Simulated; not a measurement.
# Au2Pt4, PBE0: a self-consistent calculation at fixed positions

Program: an electronic-structure code (development build), plane waves with its own PAW datasets. The cell is a known structure type with other elements put in, then strained and with its atoms displaced. It was generated, and needn't be a real material.

## Input

Lengths are in Å, energies in eV and positions fractional. Keys for the starting density, mixing and convergence are left out.

```yaml
crystal:
  lattice:
    - [0.061151, 0.030961, 4.953295]
    - [3.186739, -3.16274, 2.496217]
    - [3.159851, 3.197003, -2.416939]
  atoms:
    - { symbol: Au, position: [0.219103, 0.012821, 0.0045] }
    - { symbol: Au, position: [0.711224, 0.026404, 0.98977] }
    - { symbol: Pt, position: [0.645465, 0.474402, 0.847186] }
    - { symbol: Pt, position: [0.19082, 0.16017, 0.514601] }
    - { symbol: Pt, position: [0.372686, 0.492573, 0.194391] }
    - { symbol: Pt, position: [0.878631, 0.811781, 0.554457] }
kpoints:
  mp_grid: { grid: [3, 2, 2], shift: [0, 0, 0] }
magnetization:
  spin_polarized: false
scf:
  occupations: { method: fermi_dirac }
hamiltonian:
  pseudopotentials: { kind: paw }
  xc: pbe0
basis:
  ecutwfc: 420
```

## Result

The hybrid ran on the mesh above. Its free energy and density were then corrected to a 5×4×4 mesh, by adding the change that a PBE run showed between the two meshes.

- Free energy: -76382.9200 eV per cell, -12730.4867 eV per atom (its zero depends on the PAW datasets)
- Valence electrons: 110
- k-points at the start of the run: 8
- Spin: not polarised

Electrons near each atom are the smooth valence density's integral over a sphere (radii in Å: Au 1.40, Pt 1.40). The spheres may overlap, only waves up to 11 Å⁻¹ are summed, and the values aren't ionic charges.

| Atom | Electrons |
|---|---|
| Au 1 | 18.45 |
| Au 2 | 18.55 |
| Pt 3 | 17.06 |
| Pt 4 | 16.98 |
| Pt 5 | 16.94 |
| Pt 6 | 16.92 |

Long-wave Fourier components of the smooth valence density, as its integral over the cell times exp(-iG·r), in electrons:

| h k l | d, Å | Re | Im |
|---|---|---|---|
| 0 0 1 | 4.526 | 15.6 | 4.93 |
| 0 1 0 | 4.479 | 14.6 | -5.51 |
| 1 1 0 | 3.951 | 6.27 | 2.58 |
| 1 0 0 | 3.938 | -3.61 | -2.37 |
| 1 1 -1 | 3.891 | 9.13 | 0.03 |
| 1 0 -1 | 3.858 | -1.55 | 0.82 |
| 0 1 -1 | 3.195 | 5.30 | -8.56 |
| 0 1 1 | 3.172 | 2.12 | -0.64 |
| 1 0 1 | 2.505 | -29.0 | 7.91 |
| 1 1 1 | 2.503 | 22.6 | -3.75 |
| 2 1 -1 | 2.476 | 15.3 | -5.99 |
| 1 2 0 | 2.475 | -29.2 | -1.25 |
| 1 2 -1 | 2.465 | 23.4 | 4.18 |
| 1 -1 0 | 2.465 | 25.9 | -7.47 |

This state isn't known to be the ground state.
